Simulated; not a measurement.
# Si2Co2Dy, PBE: a self-consistent calculation at fixed positions

Program: an electronic-structure code (development build), plane waves with its own PAW datasets. The cell matches entry 1521867 of the Crystallography Open Database, at 1.030 times its volume per atom.

## Input

Lengths are in Å, energies in eV and positions fractional. Keys for the starting density, mixing and convergence are left out.

```yaml
crystal:
  lattice:
    - [-1.9618098, 1.9618098, 4.92245095]
    - [1.9618098, -1.9618098, 4.92245095]
    - [1.9618098, 1.9618098, -4.92245095]
  atoms:
    - { symbol: Si, position: [0.38, 0.38, 0.0] }
    - { symbol: Si, position: [0.62, 0.62, 0.0] }
    - { symbol: Co, position: [0.75, 0.25, 0.5] }
    - { symbol: Co, position: [0.25, 0.75, 0.5] }
    - { symbol: Dy, position: [0.0, 0.0, 0.0] }
kpoints:
  mp_grid: { grid: [5, 5, 6], shift: [0.5, 0.5, 0.0] }
magnetization:
  spin_polarized: true
scf:
  occupations: { method: fermi_dirac, width: 0.0264 }
hamiltonian:
  pseudopotentials: { kind: paw }
  xc: pbe
basis:
  ecutwfc: 420
```

## Result

- Free energy: -22133.0290 eV per cell, -4426.6058 eV per atom (its zero depends on the PAW datasets)
- Energy extrapolated to zero smearing: -22133.0234 eV per cell
- Valence electrons: 62
- k-points at the start of the run: 76 (the crystal's symmetry wasn't imposed)
- Spin: collinear
- Total spin moment of the cell: about 4.8 μB

Electrons near each atom are the smooth valence density's integral over a sphere (radii in Å: Si 1.40, Co 1.39, Dy 1.40). The spheres may overlap, only waves up to 11 Å⁻¹ are summed, and the values aren't ionic charges. The spin moments are the program's own, from other spheres that don't overlap.

| Atom | Electrons | Spin moment, μB |
|---|---|---|
| Si 1 | 3.77 | -0.01 |
| Si 2 | 3.77 | -0.01 |
| Co 3 | 16.93 | 0.03 |
| Co 4 | 16.93 | 0.03 |
| Dy 5 | 17.87 | 4.73 |

Long-wave Fourier components of the smooth valence density, as its integral over the cell times exp(-iG·r), in electrons:

| h k l | d, Å | Re | Im |
|---|---|---|---|
| 1 1 -1 | 4.923 | -13.5 | 0.00 |
| 0 1 0 | 3.645 | 11.8 | 0.00 |
| 0 1 -1 | 3.645 | 11.8 | 0.00 |
| 1 0 0 | 3.645 | 11.8 | 0.00 |
| 1 0 -1 | 3.645 | 11.8 | 0.00 |
| 1 -1 0 | 2.774 | -10.7 | 0.00 |
| 0 0 1 | 2.774 | -10.7 | 0.00 |
| 1 2 -1 | 2.517 | 11.6 | 0.00 |
| 1 2 -2 | 2.517 | 11.6 | 0.00 |
| 2 1 -2 | 2.517 | 11.6 | 0.00 |
| 2 1 -1 | 2.517 | 11.6 | 0.00 |
| 2 2 -2 | 2.461 | 31.9 | 0.00 |
| 0 2 -1 | 2.417 | 32.6 | 0.00 |
| 1 1 0 | 2.417 | 32.6 | 0.00 |

This state isn't known to be the ground state. An open f shell has many self-consistent states, and a run often ends in a higher one.
